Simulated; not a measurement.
# As4HgIn2, PBE: a self-consistent calculation at fixed positions

Program: an electronic-structure code (development build), plane waves with its own PAW datasets. The cell is a known structure type with other elements put in, then strained and with its atoms displaced. It was generated, and needn't be a real material.

## Input

Lengths are in Å, energies in eV and positions fractional. Keys for the starting density, mixing and convergence are left out.

```yaml
crystal:
  lattice:
    - [0.020221, 5.713038, -0.054551]
    - [5.511271, 0.020221, -0.023074]
    - [2.789364, 2.922467, -5.822792]
  atoms:
    - { symbol: As, position: [0.361325, 0.471923, 0.67097] }
    - { symbol: As, position: [0.603021, 0.06614, 0.257275] }
    - { symbol: As, position: [0.923016, 0.885818, 0.746628] }
    - { symbol: As, position: [0.192275, 0.637707, 0.192794] }
    - { symbol: Hg, position: [0.031902, 0.021554, 0.964413] }
    - { symbol: In, position: [0.723138, 0.202481, 0.549816] }
    - { symbol: In, position: [0.508272, 0.470484, 0.005702] }
kpoints:
  mp_grid: { grid: [4, 4, 3], shift: [0.0, 0.5, 0.5] }
magnetization:
  spin_polarized: false
scf:
  occupations: { method: cold, width: 0.0182 }
  lower_state_search: "off"
hamiltonian:
  pseudopotentials: { kind: paw }
  xc: pbe
basis:
  ecutwfc: 420
```

## Result

- Free energy: -44429.1270 eV per cell, -6347.0181 eV per atom (its zero depends on the PAW datasets)
- Energy extrapolated to zero smearing: -44429.1270 eV per cell
- Valence electrons: 106
- k-points at the start of the run: 24
- Spin: not polarised

Electrons near each atom are the smooth valence density's integral over a sphere (radii in Å: As 1.40, Hg 1.40, In 1.40). The spheres may overlap, only waves up to 11 Å⁻¹ are summed, and the values aren't ionic charges.

| Atom | Electrons |
|---|---|
| As 1 | 13.89 |
| As 2 | 13.99 |
| As 3 | 14.32 |
| As 4 | 14.21 |
| Hg 5 | 18.94 |
| In 6 | 11.57 |
| In 7 | 11.84 |

Long-wave Fourier components of the smooth valence density, as its integral over the cell times exp(-iG·r), in electrons:

| h k l | d, Å | Re | Im |
|---|---|---|---|
| 0 0 1 | 5.783 | 14.9 | 6.02 |
| 1 0 1 | 5.161 | 9.72 | 1.01 |
| 1 0 0 | 5.083 | 1.66 | -0.63 |
| 0 1 1 | 4.991 | 6.31 | 9.45 |
| 0 1 0 | 4.959 | 9.72 | -3.27 |
| 1 1 1 | 3.980 | 14.4 | 5.64 |
| 1 -1 0 | 3.952 | 12.7 | 9.42 |
| 1 1 2 | 3.309 | 37.5 | -39.0 |
| 1 -1 1 | 3.274 | 23.4 | 31.6 |
| 1 -1 -1 | 3.252 | 19.1 | -42.8 |
| 1 1 0 | 3.250 | 36.7 | 37.8 |
| 1 0 2 | 3.224 | -5.28 | 14.0 |
| 0 1 2 | 3.171 | -0.31 | 1.57 |
| 1 0 -1 | 3.168 | 13.0 | -20.4 |

This state isn't known to be the ground state.
